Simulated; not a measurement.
# WFeBa2O6, r2SCAN: a self-consistent calculation at fixed positions

Program: an electronic-structure code (development build), plane waves with its own PAW datasets. The cell is a slab in vacuum. It was generated, and needn't be a real material.

## Input

Lengths are in Å, energies in eV and positions fractional. Keys for the starting density, mixing and convergence are left out.

```yaml
crystal:
  lattice:
    - [5.763754, 0.0, 0.0]
    - [-2.702139, 9.900335, 0.0]
    - [0.0, 0.0, 14.872384]
  atoms:
    - { symbol: W, position: [0.756151, 0.385976, 0.14803] }
    - { symbol: Fe, position: [0.397394, 0.670831, 0.06395] }
    - { symbol: Ba, position: [0.215004, 0.308468, 0.024216] }
    - { symbol: Ba, position: [0.574378, 0.02891, 0.106049] }
    - { symbol: O, position: [0.077076, 0.025122, 0.102877] }
    - { symbol: O, position: [0.726024, 0.81688, 0.021949] }
    - { symbol: O, position: [0.716137, 0.314637, 0.022358] }
    - { symbol: O, position: [0.059956, 0.527181, 0.109324] }
    - { symbol: O, position: [0.199483, 0.810838, 0.025101] }
    - { symbol: O, position: [0.592031, 0.525482, 0.107302] }
kpoints:
  mp_grid: { grid: [3, 2, 1], shift: [0.5, 0.0, 0.0] }
magnetization:
  spin_polarized: false
scf:
  occupations: { method: gaussian, width: 0.2537 }
  lower_state_search: "off"
hamiltonian:
  pseudopotentials: { kind: paw }
  xc: r2scan
basis:
  ecutwfc: 500
```

## Result

- Free energy: -30209.5987 eV per cell, -3020.9599 eV per atom (its zero depends on the PAW datasets)
- Energy extrapolated to zero smearing: -30209.3589 eV per cell
- Valence electrons: 86
- k-points at the start of the run: 4
- Spin: not polarised

Electrons near each atom are the smooth valence density's integral over a sphere (radii in Å: W 1.40, Fe 1.40, Ba 1.40, O 0.95). The spheres may overlap, only waves up to 11 Å⁻¹ are summed, and the values aren't ionic charges.

| Atom | Electrons |
|---|---|
| W 1 | 12.26 |
| Fe 2 | 15.02 |
| Ba 3 | 7.30 |
| Ba 4 | 7.30 |
| O 5 | 5.37 |
| O 6 | 5.29 |
| O 7 | 5.57 |
| O 8 | 5.51 |
| O 9 | 5.29 |
| O 10 | 5.53 |

Long-wave Fourier components of the smooth valence density, as its integral over the cell times exp(-iG·r), in electrons:

| h k l | d, Å | Re | Im |
|---|---|---|---|
| 0 0 1 | 14.872 | 71.1 | -38.0 |
| 0 1 0 | 9.900 | -14.9 | 2.15 |
| 0 1 1 | 8.241 | -12.9 | 14.1 |
| 0 1 -1 | 8.241 | -8.53 | -4.21 |
| 0 0 2 | 7.436 | 37.3 | -54.8 |
| 0 1 2 | 5.946 | -0.77 | 21.3 |
| 0 1 -2 | 5.946 | -2.78 | -2.33 |
| 1 0 0 | 5.560 | -9.93 | 3.19 |
| 1 -1 0 | 5.506 | -9.51 | 4.51 |
| 1 0 1 | 5.208 | -3.18 | 3.13 |
| 1 0 -1 | 5.208 | -14.7 | -4.67 |
| 1 -1 1 | 5.164 | -7.45 | 13.9 |
| 1 -1 -1 | 5.164 | -4.27 | -0.56 |
| 0 0 3 | 4.957 | 6.09 | -47.2 |

This state isn't known to be the ground state.
